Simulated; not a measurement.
# Cd4Si4N8, r2SCAN: a self-consistent calculation at fixed positions

Program: an electronic-structure code (development build), plane waves with its own PAW datasets. The cell is a known structure type with other elements put in, at an estimated volume. It was generated, and needn't be a real material.

## Input

Lengths are in Å, energies in eV and positions fractional. Keys for the starting density, mixing and convergence are left out.

```yaml
crystal:
  lattice:
    - [5.294338, 0.0, 0.0]
    - [2.647169, -5.365801, 0.0]
    - [0.0, 0.0, -7.165201]
  atoms:
    - { symbol: Cd, position: [0.33556, 0.32888, 0.93477] }
    - { symbol: Cd, position: [0.16444, 0.67112, 0.43477] }
    - { symbol: Cd, position: [0.66444, 0.67112, 0.06523] }
    - { symbol: Cd, position: [0.83556, 0.32888, 0.56523] }
    - { symbol: Si, position: [0.04941, 0.90118, 0.85955] }
    - { symbol: Si, position: [0.45059, 0.09882, 0.35955] }
    - { symbol: Si, position: [0.95059, 0.09882, 0.14045] }
    - { symbol: Si, position: [0.54941, 0.90118, 0.64045] }
    - { symbol: "N", position: [0.3981, 0.2038, 0.5808] }
    - { symbol: "N", position: [0.1019, 0.7962, 0.0808] }
    - { symbol: "N", position: [0.6019, 0.7962, 0.4192] }
    - { symbol: "N", position: [0.8981, 0.2038, 0.9192] }
    - { symbol: "N", position: [0.34777, 0.80446, 0.75] }
    - { symbol: "N", position: [0.15223, 0.19554, 0.25] }
    - { symbol: "N", position: [0.65223, 0.19554, 0.25] }
    - { symbol: "N", position: [0.84777, 0.80446, 0.75] }
kpoints:
  mp_grid: { grid: [4, 4, 3], shift: [0.0, 0.0, 0.5] }
magnetization:
  spin_polarized: false
scf:
  occupations: { method: fermi_dirac }
  lower_state_search: "off"
hamiltonian:
  pseudopotentials: { kind: paw }
  xc: r2scan
basis:
  ecutwfc: 500
```

## Result

- Free energy: -38709.6067 eV per cell, -2419.3504 eV per atom (its zero depends on the PAW datasets)
- Energy extrapolated to zero smearing: -38709.5718 eV per cell
- Valence electrons: 136
- k-points at the start of the run: 14
- Spin: not polarised

Electrons near each atom are the smooth valence density's integral over a sphere (radii in Å: Cd 1.40, Si 1.40, N 1.02). The spheres may overlap, only waves up to 11 Å⁻¹ are summed, and the values aren't ionic charges.

| Atom | Electrons |
|---|---|
| Cd 1 | 18.37 |
| Cd 2 | 18.37 |
| Cd 3 | 18.37 |
| Cd 4 | 18.37 |
| Si 5 | 6.94 |
| Si 6 | 6.94 |
| Si 7 | 6.94 |
| Si 8 | 6.94 |
| N 9 | 5.21 |
| N 10 | 5.21 |
| N 11 | 5.21 |
| N 12 | 5.21 |
| N 13 | 5.31 |
| N 14 | 5.31 |
| N 15 | 5.31 |
| N 16 | 5.31 |

Long-wave Fourier components of the smooth valence density, as its integral over the cell times exp(-iG·r), in electrons:

| h k l | d, Å | Re | Im |
|---|---|---|---|
| 0 1 0 | 5.366 | -13.1 | 0.00 |
| 0 1 1 | 4.295 | 10.6 | 0.00 |
| 0 1 -1 | 4.295 | -10.6 | 0.00 |
| 1 0 1 | 3.958 | -13.1 | 0.00 |
| 1 0 -1 | 3.958 | -13.1 | 0.00 |
| 1 1 1 | 3.958 | -13.1 | 0.00 |
| 1 1 -1 | 3.958 | -13.1 | 0.00 |
| 0 0 2 | 3.583 | 31.5 | 0.00 |
| 0 1 2 | 2.979 | -20.5 | 0.00 |
| 0 1 -2 | 2.979 | -20.5 | 0.00 |
| 1 0 2 | 2.860 | 26.6 | 0.00 |
| 1 0 -2 | 2.860 | -26.6 | 0.00 |
| 1 1 2 | 2.860 | -26.6 | 0.00 |
| 1 1 -2 | 2.860 | 26.6 | 0.00 |

This state isn't known to be the ground state.
